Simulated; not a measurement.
# Na5O10Rh5, PBE: a self-consistent calculation at fixed positions

Program: an electronic-structure code (development build), plane waves with its own PAW datasets. The cell is a slab in vacuum. It was generated, and needn't be a real material.

## Input

Lengths are in Å, energies in eV and positions fractional. Keys for the starting density, mixing and convergence are left out.

```yaml
crystal:
  lattice:
    - [5.208571, 0.0, 0.0]
    - [-0.925577, 5.241894, 0.0]
    - [0.0, 0.0, 19.612582]
  atoms:
    - { symbol: Na, position: [0.080965, 0.962785, 0.013999] }
    - { symbol: Na, position: [0.527364, 0.875874, 0.087348] }
    - { symbol: Na, position: [0.088988, 0.870557, 0.152865] }
    - { symbol: Na, position: [0.558181, 0.740435, 0.224283] }
    - { symbol: Na, position: [0.004506, 0.635158, 0.316792] }
    - { symbol: O, position: [0.147427, 0.597744, 0.074893] }
    - { symbol: O, position: [0.704429, 0.57276, 0.132935] }
    - { symbol: O, position: [0.134718, 0.483638, 0.210068] }
    - { symbol: O, position: [0.655974, 0.410301, 0.290281] }
    - { symbol: O, position: [0.097596, 0.32163, 0.347335] }
    - { symbol: O, position: [0.499052, 0.25461, 0.02415] }
    - { symbol: O, position: [0.917173, 0.180021, 0.098836] }
    - { symbol: O, position: [0.437865, 0.085697, 0.166197] }
    - { symbol: O, position: [0.87791, 0.992425, 0.261213] }
    - { symbol: O, position: [0.448882, 0.945989, 0.324801] }
    - { symbol: Rh, position: [0.799439, 0.454631, 0.059724] }
    - { symbol: Rh, position: [0.30692, 0.365852, 0.11986] }
    - { symbol: Rh, position: [0.809187, 0.345623, 0.18957] }
    - { symbol: Rh, position: [0.207815, 0.135733, 0.276219] }
    - { symbol: Rh, position: [0.796042, 0.18951, 0.338554] }
kpoints:
  mp_grid: { grid: [4, 4, 1], shift: [0.5, 0.5, 0.0] }
magnetization:
  spin_polarized: false
scf:
  occupations: { method: fermi_dirac }
  lower_state_search: "off"
hamiltonian:
  pseudopotentials: { kind: paw }
  xc: pbe
basis:
  ecutwfc: 420
```

## Result

- Free energy: -45100.2064 eV per cell, -2255.0103 eV per atom (its zero depends on the PAW datasets)
- Energy extrapolated to zero smearing: -45099.9692 eV per cell
- Valence electrons: 190
- k-points at the start of the run: 8
- Spin: not polarised

Electrons near each atom are the smooth valence density's integral over a sphere (radii in Å: Na 1.40, O 0.95, Rh 1.40). The spheres may overlap, only waves up to 11 Å⁻¹ are summed, and the values aren't ionic charges.

| Atom | Electrons |
|---|---|
| Na 1 | 8.35 |
| Na 2 | 8.84 |
| Na 3 | 8.93 |
| Na 4 | 8.74 |
| Na 5 | 8.99 |
| O 6 | 5.87 |
| O 7 | 6.05 |
| O 8 | 5.77 |
| O 9 | 5.75 |
| O 10 | 6.05 |
| O 11 | 5.63 |
| O 12 | 5.77 |
| O 13 | 5.72 |
| O 14 | 5.83 |
| O 15 | 5.59 |
| Rh 16 | 17.97 |
| Rh 17 | 16.88 |
| Rh 18 | 17.28 |
| Rh 19 | 17.05 |
| Rh 20 | 18.00 |

Long-wave Fourier components of the smooth valence density, as its integral over the cell times exp(-iG·r), in electrons:

| h k l | d, Å | Re | Im |
|---|---|---|---|
| 0 0 1 | 19.613 | 58.3 | -138 |
| 0 0 2 | 9.806 | -39.8 | -44.1 |
| 0 0 3 | 6.537 | 15.2 | -13.7 |
| 0 1 0 | 5.242 | -7.94 | -37.5 |
| 1 0 0 | 5.129 | 17.7 | 9.82 |
| 0 1 1 | 5.064 | -42.6 | 1.87 |
| 0 1 -1 | 5.064 | 14.5 | -6.46 |
| 1 0 1 | 4.962 | 5.30 | -13.9 |
| 1 0 -1 | 4.962 | -9.05 | 12.4 |
| 0 0 4 | 4.903 | -11.7 | -44.5 |
| 0 1 2 | 4.623 | -3.15 | 31.6 |
| 0 1 -2 | 4.623 | -9.32 | -10.3 |
| 1 0 2 | 4.545 | -8.25 | 6.87 |
| 1 0 -2 | 4.545 | -2.52 | -9.34 |

This state isn't known to be the ground state.
